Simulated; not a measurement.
# Os3Pd, a composed functional: a self-consistent calculation at fixed positions

Program: an electronic-structure code (development build), plane waves with its own PAW datasets. The cell is a known structure type with other elements put in, then strained and with its atoms displaced. It was generated, and needn't be a real material.

## Input

Lengths are in Å, energies in eV and positions fractional. Keys for the starting density, mixing and convergence are left out.

```yaml
crystal:
  lattice:
    - [3.959867, -0.003464, -0.005456]
    - [-0.003464, 3.968368, -0.009405]
    - [-0.005456, -0.009405, 3.968323]
  atoms:
    - { symbol: Os, position: [0.970544, 0.502576, 0.563331] }
    - { symbol: Os, position: [0.490492, 0.08511, 0.499957] }
    - { symbol: Os, position: [0.50484, 0.470305, 0.058848] }
    - { symbol: Pd, position: [0.052086, 0.024386, 0.008623] }
kpoints:
  mp_grid: { grid: [5, 5, 5], shift: [0.5, 0.0, 0.5] }
magnetization:
  spin_polarized: false
scf:
  occupations: { method: fermi_dirac }
  lower_state_search: "off"
hamiltonian:
  pseudopotentials: { kind: paw }
  xc: { exchange: b88, correlation: lyp }
basis:
  ecutwfc: 420
```

## Result

- Free energy: -41213.6097 eV per cell, -10303.4024 eV per atom (its zero depends on the PAW datasets)
- Energy extrapolated to zero smearing: -41213.5376 eV per cell
- Valence electrons: 66
- k-points at the start of the run: 63
- Spin: not polarised

Electrons near each atom are the smooth valence density's integral over a sphere (radii in Å: Os 1.40, Pd 1.40). The spheres may overlap, only waves up to 11 Å⁻¹ are summed, and the values aren't ionic charges.

| Atom | Electrons |
|---|---|
| Os 1 | 14.91 |
| Os 2 | 15.10 |
| Os 3 | 15.06 |
| Pd 4 | 17.63 |

Long-wave Fourier components of the smooth valence density, as its integral over the cell times exp(-iG·r), in electrons:

| h k l | d, Å | Re | Im |
|---|---|---|---|
| 0 1 0 | 3.968 | 0.88 | -9.90 |
| 0 0 1 | 3.968 | 2.56 | -0.46 |
| 1 0 0 | 3.960 | 1.60 | -2.68 |
| 0 1 -1 | 2.813 | 4.38 | 1.95 |
| 1 0 -1 | 2.807 | 4.02 | -10.0 |
| 1 -1 0 | 2.805 | 3.84 | -10.2 |
| 1 1 0 | 2.801 | 2.28 | -1.31 |
| 0 1 1 | 2.799 | 2.97 | 0.20 |
| 1 0 1 | 2.799 | 2.62 | 1.50 |
| 1 1 -1 | 2.294 | 24.7 | 0.05 |
| 1 -1 1 | 2.292 | 25.5 | -3.23 |
| 1 -1 -1 | 2.289 | 25.7 | 7.08 |
| 1 1 1 | 2.282 | 25.7 | -10.2 |
| 0 2 0 | 1.984 | 18.9 | -4.90 |

This state isn't known to be the ground state.
